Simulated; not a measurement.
# Fe2O6La2, r2SCAN +U: a self-consistent calculation at fixed positions

Program: an electronic-structure code (development build), plane waves with its own PAW datasets. The cell matches entry 1542144 of the Crystallography Open Database, at 0.982 times its volume per atom.

## Input

Lengths are in Å, energies in eV and positions fractional. Keys for the starting density, mixing and convergence are left out.

```yaml
crystal:
  lattice:
    - [3.86593288, 3.86593288, 0.0]
    - [0.0, 3.86593288, 3.86593288]
    - [3.86593288, 0.0, 3.86593288]
  atoms:
    - { symbol: Fe, position: [0.25, 0.25, 0.25], spin: 4.0 }
    - { symbol: Fe, position: [0.75, 0.75, 0.75], spin: -4.0 }
    - { symbol: O, position: [0.0, 0.5, 0.5] }
    - { symbol: O, position: [0.5, 0.0, 0.0] }
    - { symbol: O, position: [0.0, 0.5, 0.0] }
    - { symbol: O, position: [0.5, 0.0, 0.5] }
    - { symbol: O, position: [0.0, 0.0, 0.5] }
    - { symbol: O, position: [0.5, 0.5, 0.0] }
    - { symbol: La, position: [0.0, 0.0, 0.0] }
    - { symbol: La, position: [0.5, 0.5, 0.5] }
kpoints:
  mp_grid: { grid: [4, 4, 4], shift: [0.0, 0.0, 0.0] }
magnetization:
  spin_polarized: true
scf:
  occupations: { method: fermi_dirac }
hamiltonian:
  pseudopotentials: { kind: paw }
  xc: r2scan
  hubbard:
    projectors: all-electron-ortho-atomic
    sites: [{ species: Fe, l: d, u_eff: 1.37 }]
basis:
  ecutwfc: 500
```

## Result

- Free energy: -24923.0950 eV per cell, -2492.3095 eV per atom (its zero depends on the PAW datasets)
- Energy extrapolated to zero smearing: -24923.0949 eV per cell
- Valence electrons: 90
- k-points at the start of the run: 8
- Spin: collinear
- Total spin moment of the cell: about 0.0 μB

Electrons near each atom are the smooth valence density's integral over a sphere (radii in Å: Fe 1.40, O 0.95, La 1.40). The spheres may overlap, only waves up to 11 Å⁻¹ are summed, and the values aren't ionic charges. The spin moments are the program's own, from other spheres that don't overlap.

| Atom | Electrons | Spin moment, μB |
|---|---|---|
| Fe 1 | 16.59 | 3.79 |
| Fe 2 | 16.59 | -3.79 |
| O 3 | 5.79 | 0.00 |
| O 4 | 5.79 | 0.00 |
| O 5 | 5.79 | 0.00 |
| O 6 | 5.79 | 0.00 |
| O 7 | 5.79 | 0.00 |
| O 8 | 5.79 | 0.00 |
| La 9 | 8.05 | 0.00 |
| La 10 | 8.05 | 0.00 |

Long-wave Fourier components of the smooth valence density, as the integral over the cell of the density times exp(-iG·r), in electrons:

| h k l | d, Å | Re | Im |
|---|---|---|---|
| 0 1 1 | 3.866 | -24.2 | 0.00 |
| 1 0 1 | 3.866 | -24.2 | 0.00 |
| 1 1 0 | 3.866 | -24.2 | 0.00 |
| 0 1 -1 | 2.734 | 19.4 | 0.00 |
| 1 0 -1 | 2.734 | 19.4 | 0.00 |
| 1 1 2 | 2.734 | 19.4 | 0.00 |
| 1 -1 0 | 2.734 | 19.4 | 0.00 |
| 1 2 1 | 2.734 | 19.4 | 0.00 |
| 2 1 1 | 2.734 | 19.4 | 0.00 |
| 0 0 2 | 2.232 | 6.89 | 0.00 |
| 0 2 0 | 2.232 | 6.89 | 0.00 |
| 2 0 0 | 2.232 | 6.89 | 0.00 |
| 2 2 2 | 2.232 | 6.89 | 0.00 |
| 0 2 2 | 1.933 | 36.0 | 0.00 |

This state isn't known to be the ground state.
